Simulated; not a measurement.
# PbNiF6, r2SCAN +U: a self-consistent calculation at fixed positions

Program: an electronic-structure code (development build), plane waves with its own PAW datasets. The cell matches entry 1527520 of the Crystallography Open Database, at 1.021 times its volume per atom.

## Input

Lengths are in Å, energies in eV and positions fractional. Keys for the starting density, mixing and convergence are left out.

```yaml
crystal:
  lattice:
    - [2.62323043, 1.51452536, 4.69932851]
    - [-2.62323043, 1.51452536, 4.69932851]
    - [0.0, -3.02904066, 4.69932851]
  atoms:
    - { symbol: Pb, position: [0.5, 0.5, 0.5] }
    - { symbol: Ni, position: [0.0, 0.0, 0.0] }
    - { symbol: F, position: [0.239, 0.619, 0.902] }
    - { symbol: F, position: [0.902, 0.239, 0.619] }
    - { symbol: F, position: [0.619, 0.902, 0.239] }
    - { symbol: F, position: [0.761, 0.381, 0.098] }
    - { symbol: F, position: [0.098, 0.761, 0.381] }
    - { symbol: F, position: [0.381, 0.098, 0.761] }
kpoints:
  mp_grid: { grid: [4, 4, 4], shift: [0.5, 0.5, 0.5] }
magnetization:
  spin_polarized: true
scf:
  occupations: { method: fermi_dirac }
hamiltonian:
  pseudopotentials: { kind: paw }
  xc: r2scan
  hubbard:
    projectors: all-electron-ortho-atomic
    sites: [{ species: Ni, l: d, u_eff: 1.58 }]
basis:
  ecutwfc: 500
```

## Result

- Free energy: -22624.2742 eV per cell, -2828.0343 eV per atom (its zero depends on the PAW datasets)
- Energy extrapolated to zero smearing: -22624.2741 eV per cell
- Valence electrons: 74
- k-points at the start of the run: 12
- Spin: collinear
- Total spin moment of the cell: about 2.0 μB

Electrons near each atom are the smooth valence density's integral over a sphere (radii in Å: Pb 1.40, Ni 1.38, F 0.96). The spheres may overlap, only waves up to 11 Å⁻¹ are summed, and the values aren't ionic charges. The spin moments are the program's own, from other spheres that don't overlap.

| Atom | Electrons | Spin moment, μB |
|---|---|---|
| Pb 1 | 11.96 | 0.01 |
| Ni 2 | 17.65 | 1.73 |
| F 3 | 6.72 | 0.03 |
| F 4 | 6.72 | 0.03 |
| F 5 | 6.72 | 0.03 |
| F 6 | 6.72 | 0.03 |
| F 7 | 6.72 | 0.03 |
| F 8 | 6.72 | 0.03 |

Eigenvalues of the Hubbard occupation matrices (spin up; spin down):

- Ni 2 3d: 0.98 0.98 1.00 1.00 1.00; 0.11 0.11 0.99 0.99 1.00

Long-wave Fourier components of the smooth valence density, as its integral over the cell times exp(-iG·r), in electrons:

| h k l | d, Å | Re | Im |
|---|---|---|---|
| 1 1 1 | 4.699 | 7.80 | 0.00 |
| 0 0 1 | 4.324 | 7.43 | 0.00 |
| 0 1 0 | 4.324 | 7.43 | 0.00 |
| 1 0 0 | 4.324 | 7.43 | 0.00 |
| 1 0 1 | 3.819 | 26.7 | 0.00 |
| 0 1 1 | 3.819 | 26.7 | 0.00 |
| 1 1 0 | 3.819 | 26.7 | 0.00 |
| 1 1 2 | 2.785 | 17.1 | 0.00 |
| 1 2 1 | 2.785 | 17.1 | 0.00 |
| 2 1 1 | 2.785 | 17.1 | 0.00 |
| 1 0 -1 | 2.623 | 4.29 | 0.00 |
| 1 -1 0 | 2.623 | 4.29 | 0.00 |
| 0 1 -1 | 2.623 | 4.29 | 0.00 |
| 2 1 2 | 2.396 | 5.00 | 0.00 |

This state isn't known to be the ground state.
